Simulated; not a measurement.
# Sb2In2, a composed functional: a self-consistent calculation at fixed positions

Program: an electronic-structure code (development build), plane waves with its own PAW datasets. The cell matches entry 1525500 of the Crystallography Open Database, at 1.023 times its volume per atom.

## Input

Lengths are in Å, energies in eV and positions fractional. Keys for the starting density, mixing and convergence are left out.

```yaml
crystal:
  lattice:
    - [5.755916, 0.0, 0.0]
    - [0.0, 5.398187, 0.0]
    - [0.0, 0.0, 3.086549]
  atoms:
    - { symbol: Sb, position: [0.0, 0.5, 0.165] }
    - { symbol: Sb, position: [0.5, 0.0, 0.835] }
    - { symbol: In, position: [0.0, 0.0, 0.0] }
    - { symbol: In, position: [0.5, 0.5, 0.0] }
kpoints:
  mp_grid: { grid: [2, 2, 4], shift: [0, 0, 0] }
magnetization:
  spin_polarized: false
scf:
  occupations: { method: fermi_dirac }
hamiltonian:
  pseudopotentials: { kind: paw }
  xc:
    exchange: pbe
    correlation: pbe
    exx: { coeff: 0.241, omega: 0.126 }
basis:
  ecutwfc: 420
```

## Result

The hybrid ran on the mesh above. Its free energy and density were then corrected to a 3×4×6 mesh, by adding the change that a PBE run showed between the two meshes.

- Free energy: -24179.6821 eV per cell, -6044.9205 eV per atom (its zero depends on the PAW datasets)
- Valence electrons: 56
- k-points at the start of the run: 12
- Spin: not polarised

Electrons near each atom are the smooth valence density's integral over a sphere (radii in Å: Sb 1.40, In 1.40). The spheres may overlap, only waves up to 11 Å⁻¹ are summed, and the values aren't ionic charges.

| Atom | Electrons |
|---|---|
| Sb 1 | 13.22 |
| Sb 2 | 13.22 |
| In 3 | 11.56 |
| In 4 | 11.56 |

Long-wave Fourier components of the smooth valence density, as its integral over the cell times exp(-iG·r), in electrons:

| h k l | d, Å | Re | Im |
|---|---|---|---|
| 1 1 0 | 3.938 | -3.11 | 0.00 |
| 1 -1 0 | 3.938 | -3.11 | 0.00 |
| 0 0 1 | 3.087 | 24.7 | 0.00 |
| 2 0 0 | 2.878 | 31.6 | 0.00 |
| 1 0 1 | 2.720 | 0.00 | -14.0 |
| 1 0 -1 | 2.720 | 0.00 | 14.0 |
| 0 2 0 | 2.699 | 29.7 | 0.00 |
| 0 1 1 | 2.679 | 0.00 | 13.8 |
| 0 1 -1 | 2.679 | 0.00 | -13.8 |
| 1 1 1 | 2.429 | 4.79 | 0.00 |
| 1 1 -1 | 2.429 | 4.79 | 0.00 |
| 1 -1 1 | 2.429 | 4.79 | 0.00 |
| 1 -1 -1 | 2.429 | 4.79 | 0.00 |
| 2 0 1 | 2.105 | 16.6 | 0.00 |

This state isn't known to be the ground state.
